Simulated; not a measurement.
# O10Sr2CsTa3, r2SCAN: a self-consistent calculation at fixed positions

Program: an electronic-structure code (development build), plane waves with its own PAW datasets. The cell matches entry 1526809 of the Crystallography Open Database, at 1.045 times its volume per atom.

## Input

Lengths are in Å, energies in eV and positions fractional. Keys for the starting density, mixing and convergence are left out.

```yaml
crystal:
  lattice:
    - [3.956942, 0.0, 0.0]
    - [0.0, 3.956942, 0.0]
    - [0.0, 0.0, 15.766776]
  atoms:
    - { symbol: O, position: [0.0, 0.5, 0.257] }
    - { symbol: O, position: [0.5, 0.0, 0.257] }
    - { symbol: O, position: [0.0, 0.5, 0.743] }
    - { symbol: O, position: [0.5, 0.0, 0.743] }
    - { symbol: Sr, position: [0.5, 0.5, 0.1442] }
    - { symbol: Sr, position: [0.5, 0.5, 0.8558] }
    - { symbol: O, position: [0.0, 0.0, 0.396] }
    - { symbol: O, position: [0.0, 0.0, 0.604] }
    - { symbol: Cs, position: [0.5, 0.5, 0.5] }
    - { symbol: Ta, position: [0.0, 0.0, 0.2832] }
    - { symbol: Ta, position: [0.0, 0.0, 0.7168] }
    - { symbol: O, position: [0.0, 0.0, 0.128] }
    - { symbol: O, position: [0.0, 0.0, 0.872] }
    - { symbol: O, position: [0.0, 0.5, 0.0] }
    - { symbol: O, position: [0.5, 0.0, 0.0] }
    - { symbol: Ta, position: [0.0, 0.0, 0.0] }
kpoints:
  mp_grid: { grid: [5, 5, 2], shift: [0.5, 0.5, 0.0] }
magnetization:
  spin_polarized: false
scf:
  occupations: { method: fermi_dirac, width: 0.0221 }
  lower_state_search: "off"
hamiltonian:
  pseudopotentials: { kind: paw }
  xc: r2scan
basis:
  ecutwfc: 500
```

## Result

- Free energy: -48339.8717 eV per cell, -3021.2420 eV per atom (its zero depends on the PAW datasets)
- Energy extrapolated to zero smearing: -48339.8717 eV per cell
- Valence electrons: 128
- k-points at the start of the run: 12
- Spin: not polarised

Electrons near each atom are the smooth valence density's integral over a sphere (radii in Å: O 0.95, Sr 1.40, Cs 1.40, Ta 1.40). The spheres may overlap, only waves up to 11 Å⁻¹ are summed, and the values aren't ionic charges.

| Atom | Electrons |
|---|---|
| O 1 | 5.81 |
| O 2 | 5.81 |
| O 3 | 5.81 |
| O 4 | 5.81 |
| Sr 5 | 8.01 |
| Sr 6 | 8.01 |
| O 7 | 5.75 |
| O 8 | 5.75 |
| Cs 9 | 6.68 |
| Ta 10 | 11.88 |
| Ta 11 | 11.88 |
| O 12 | 5.72 |
| O 13 | 5.72 |
| O 14 | 5.83 |
| O 15 | 5.83 |
| Ta 16 | 11.84 |

Long-wave Fourier components of the smooth valence density, as its integral over the cell times exp(-iG·r), in electrons:

| h k l | d, Å | Re | Im |
|---|---|---|---|
| 0 0 1 | 15.767 | 20.3 | 0.00 |
| 0 0 2 | 7.883 | -15.1 | 0.00 |
| 0 0 3 | 5.256 | 11.8 | 0.00 |
| 0 1 0 | 3.957 | 28.9 | 0.00 |
| 1 0 0 | 3.957 | 28.9 | 0.00 |
| 0 0 4 | 3.942 | 24.4 | 0.00 |
| 0 1 1 | 3.838 | 0.82 | 0.00 |
| 0 1 -1 | 3.838 | 0.82 | 0.00 |
| 1 0 1 | 3.838 | 0.82 | 0.00 |
| 1 0 -1 | 3.838 | 0.82 | 0.00 |
| 0 1 2 | 3.537 | -5.27 | 0.00 |
| 0 1 -2 | 3.537 | -5.27 | 0.00 |
| 1 0 2 | 3.537 | -5.27 | 0.00 |
| 1 0 -2 | 3.537 | -5.27 | 0.00 |

This state isn't known to be the ground state.
